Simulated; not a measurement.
# Bi2Te2S, r2SCAN: a self-consistent calculation at fixed positions

Program: an electronic-structure code (development build), plane waves with its own PAW datasets. The cell is strained, with displaced atoms. It was generated, and needn't be a real material.

## Input

Lengths are in Å, energies in eV and positions fractional. Keys for the starting density, mixing and convergence are left out.

```yaml
crystal:
  lattice:
    - [0.018314, -2.272472, 3.840045]
    - [0.919195, -2.042206, -3.817107]
    - [10.565997, -0.027453, 0.03456]
  atoms:
    - { symbol: Bi, position: [0.619911, 0.212365, 0.192406] }
    - { symbol: Bi, position: [0.380802, 0.79736, 0.809911] }
    - { symbol: Te, position: [0.213028, 0.373468, 0.364859] }
    - { symbol: Te, position: [0.804326, 0.584863, 0.633895] }
    - { symbol: S, position: [0.044962, 0.997977, 0.005217] }
kpoints:
  mp_grid: { grid: [5, 5, 2], shift: [0.5, 0.0, 0.0] }
magnetization:
  spin_polarized: false
scf:
  occupations: { method: fermi_dirac, width: 0.0714 }
  lower_state_search: "off"
hamiltonian:
  pseudopotentials: { kind: paw }
  xc: r2scan
basis:
  ecutwfc: 500
```

## Result

- Free energy: -39718.7359 eV per cell, -7943.7472 eV per atom (its zero depends on the PAW datasets)
- Energy extrapolated to zero smearing: -39718.7359 eV per cell
- Valence electrons: 68
- k-points at the start of the run: 26
- Spin: not polarised

Electrons near each atom are the smooth valence density's integral over a sphere (radii in Å: Bi 1.40, Te 1.40, S 1.32). The spheres may overlap, only waves up to 11 Å⁻¹ are summed, and the values aren't ionic charges.

| Atom | Electrons |
|---|---|
| Bi 1 | 12.58 |
| Bi 2 | 12.57 |
| Te 3 | 14.03 |
| Te 4 | 14.01 |
| S 5 | 5.11 |

Long-wave Fourier components of the smooth valence density, as the integral over the cell of the density times exp(-iG·r), in electrons:

| h k l | d, Å | Re | Im |
|---|---|---|---|
| 0 0 1 | 10.247 | -4.38 | -0.34 |
| 0 0 2 | 5.123 | -15.6 | -0.08 |
| 1 -1 0 | 3.829 | -4.87 | -3.03 |
| 1 0 0 | 3.813 | -4.33 | -1.33 |
| 0 1 1 | 3.788 | -10.5 | 0.68 |
| 1 0 1 | 3.741 | -9.56 | -0.17 |
| 1 -1 -1 | 3.735 | -13.5 | 3.09 |
| 0 1 0 | 3.701 | -8.65 | -2.35 |
| 1 -1 1 | 3.456 | -1.80 | -3.08 |
| 1 0 -1 | 3.427 | -1.79 | -1.52 |
| 0 1 2 | 3.422 | 2.83 | 2.54 |
| 0 0 3 | 3.416 | 4.54 | 0.22 |
| 1 0 2 | 3.276 | 38.4 | -2.21 |
| 1 -1 -2 | 3.258 | 36.9 | -3.41 |

This state isn't known to be the ground state.
